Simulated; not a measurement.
# As2Li2O6, a composed functional: a self-consistent calculation at fixed positions

Program: an electronic-structure code (development build), plane waves with its own PAW datasets. The cell is strained, with displaced atoms. It was generated, and needn't be a real material.

## Input

Lengths are in Å, energies in eV and positions fractional. Keys for the starting density, mixing and convergence are left out.

```yaml
crystal:
  lattice:
    - [2.393554, 4.196827, -0.058104]
    - [-2.368305, 4.18225, -0.041398]
    - [-0.024874, -2.849621, 4.800071]
  atoms:
    - { symbol: As, position: [0.315315, 0.371494, 0.012345] }
    - { symbol: As, position: [0.689784, 0.610314, 0.984374] }
    - { symbol: Li, position: [0.135339, 0.11955, 0.414847] }
    - { symbol: Li, position: [0.891755, 0.835573, 0.572191] }
    - { symbol: O, position: [0.272039, 0.574932, 0.813122] }
    - { symbol: O, position: [0.936422, 0.343117, 0.801863] }
    - { symbol: O, position: [0.587557, 0.88852, 0.776379] }
    - { symbol: O, position: [0.682432, 0.495583, 0.242448] }
    - { symbol: O, position: [0.072728, 0.659872, 0.241901] }
    - { symbol: O, position: [0.443682, 0.053311, 0.221443] }
kpoints:
  mp_grid: { grid: [3, 3, 2], shift: [0, 0, 0] }
magnetization:
  spin_polarized: false
scf:
  occupations: { method: fermi_dirac }
hamiltonian:
  pseudopotentials: { kind: paw }
  xc:
    exchange: pbe
    correlation: pbe
    exx: { coeff: 0.463, omega: 0.269 }
basis:
  ecutwfc: 420
```

## Result

The hybrid ran on the mesh above. Its free energy and density were then corrected to a 5×5×4 mesh, by adding the change that a PBE run showed between the two meshes.

- Free energy: -13525.7788 eV per cell, -1352.5779 eV per atom (its zero depends on the PAW datasets)
- Valence electrons: 72
- k-points at the start of the run: 10
- Spin: not polarised

Electrons near each atom are the smooth valence density's integral over a sphere (radii in Å: As 1.40, Li 1.40, O 0.95). The spheres may overlap, only waves up to 11 Å⁻¹ are summed, and the values aren't ionic charges.

| Atom | Electrons |
|---|---|
| As 1 | 16.65 |
| As 2 | 16.97 |
| Li 3 | 2.95 |
| Li 4 | 3.36 |
| O 5 | 5.98 |
| O 6 | 6.20 |
| O 7 | 5.73 |
| O 8 | 5.89 |
| O 9 | 5.97 |
| O 10 | 5.73 |

Long-wave Fourier components of the smooth valence density, as the integral over the cell of the density times exp(-iG·r), in electrons:

| h k l | d, Å | Re | Im |
|---|---|---|---|
| 0 0 1 | 4.766 | 26.4 | -0.73 |
| 1 1 -1 | 4.046 | -10.4 | -0.54 |
| 1 0 0 | 3.967 | -8.39 | 0.10 |
| 0 1 0 | 3.961 | -20.2 | 3.39 |
| 1 0 -1 | 3.617 | -8.66 | -2.45 |
| 0 1 -1 | 3.584 | -17.6 | -0.84 |
| 1 1 0 | 3.577 | -14.2 | -1.45 |
| 1 1 -2 | 2.751 | -7.23 | -0.21 |
| 0 1 1 | 2.695 | -17.8 | -1.52 |
| 1 0 1 | 2.685 | -11.3 | 0.74 |
| 2 1 -1 | 2.415 | 7.37 | -1.51 |
| 1 2 -1 | 2.402 | 11.2 | 1.74 |
| 0 0 2 | 2.383 | -1.90 | 4.59 |
| 1 -1 0 | 2.381 | 8.00 | -0.43 |

This state isn't known to be the ground state.
